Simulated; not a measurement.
# Li2Mn4O8, r2SCAN: a self-consistent calculation at fixed positions

Program: an electronic-structure code (development build), plane waves with its own PAW datasets. The cell matches entry 1514008 of the Crystallography Open Database, at 0.985 times its volume per atom.

## Input

Lengths are in Å, energies in eV and positions fractional. Keys for the starting density, mixing and convergence are left out.

```yaml
crystal:
  lattice:
    - [0.0, 4.09178205, 4.09178205]
    - [4.09178205, 0.0, 4.09178205]
    - [4.09178205, 4.09178205, 0.0]
  atoms:
    - { symbol: Li, position: [0.125, 0.125, 0.125] }
    - { symbol: Li, position: [0.875, 0.875, 0.875] }
    - { symbol: Mn, position: [0.5, 0.5, 0.5] }
    - { symbol: Mn, position: [0.0, 0.5, 0.5] }
    - { symbol: Mn, position: [0.5, 0.5, 0.0] }
    - { symbol: Mn, position: [0.5, 0.0, 0.5] }
    - { symbol: O, position: [0.2647, 0.2647, 0.2647] }
    - { symbol: O, position: [0.2941, 0.7353, 0.7353] }
    - { symbol: O, position: [0.2647, 0.2647, 0.7059] }
    - { symbol: O, position: [0.7353, 0.2941, 0.7353] }
    - { symbol: O, position: [0.7059, 0.2647, 0.2647] }
    - { symbol: O, position: [0.7353, 0.7353, 0.7353] }
    - { symbol: O, position: [0.2647, 0.7059, 0.2647] }
    - { symbol: O, position: [0.7353, 0.7353, 0.2941] }
kpoints:
  mp_grid: { grid: [4, 4, 4], shift: [0.0, 0.0, 0.0] }
magnetization:
  spin_polarized: false
scf:
  occupations: { method: fermi_dirac }
  lower_state_search: "off"
hamiltonian:
  pseudopotentials: { kind: paw }
  xc: r2scan
basis:
  ecutwfc: 500
```

## Result

- Free energy: -20576.7578 eV per cell, -1469.7684 eV per atom (its zero depends on the PAW datasets)
- Energy extrapolated to zero smearing: -20576.3579 eV per cell
- Valence electrons: 114
- k-points at the start of the run: 8
- Spin: not polarised

Electrons near each atom are the smooth valence density's integral over a sphere (radii in Å: Li 1.40, Mn 1.40, O 0.95). The spheres may overlap, only waves up to 11 Å⁻¹ are summed, and the values aren't ionic charges.

| Atom | Electrons |
|---|---|
| Li 1 | 3.45 |
| Li 2 | 3.45 |
| Mn 3 | 15.67 |
| Mn 4 | 15.67 |
| Mn 5 | 15.67 |
| Mn 6 | 15.67 |
| O 7 | 5.75 |
| O 8 | 5.75 |
| O 9 | 5.75 |
| O 10 | 5.75 |
| O 11 | 5.75 |
| O 12 | 5.75 |
| O 13 | 5.75 |
| O 14 | 5.75 |

Long-wave Fourier components of the smooth valence density, as its integral over the cell times exp(-iG·r), in electrons:

| h k l | d, Å | Re | Im |
|---|---|---|---|
| 0 0 1 | 4.725 | -27.7 | 0.00 |
| 0 1 0 | 4.725 | -27.7 | 0.00 |
| 1 0 0 | 4.725 | -27.7 | 0.00 |
| 1 1 1 | 4.725 | 27.7 | 0.00 |
| 0 1 -1 | 2.893 | 4.87 | 0.00 |
| 1 0 -1 | 2.893 | 4.87 | 0.00 |
| 1 1 2 | 2.893 | -4.87 | 0.00 |
| 1 2 1 | 2.893 | -4.87 | 0.00 |
| 1 -1 0 | 2.893 | 4.87 | 0.00 |
| 2 1 1 | 2.893 | -4.87 | 0.00 |
| 0 1 2 | 2.467 | -18.9 | 0.00 |
| 0 2 1 | 2.467 | -18.9 | 0.00 |
| 1 0 2 | 2.467 | -18.9 | 0.00 |
| 1 1 -1 | 2.467 | 18.9 | 0.00 |

This state isn't known to be the ground state.
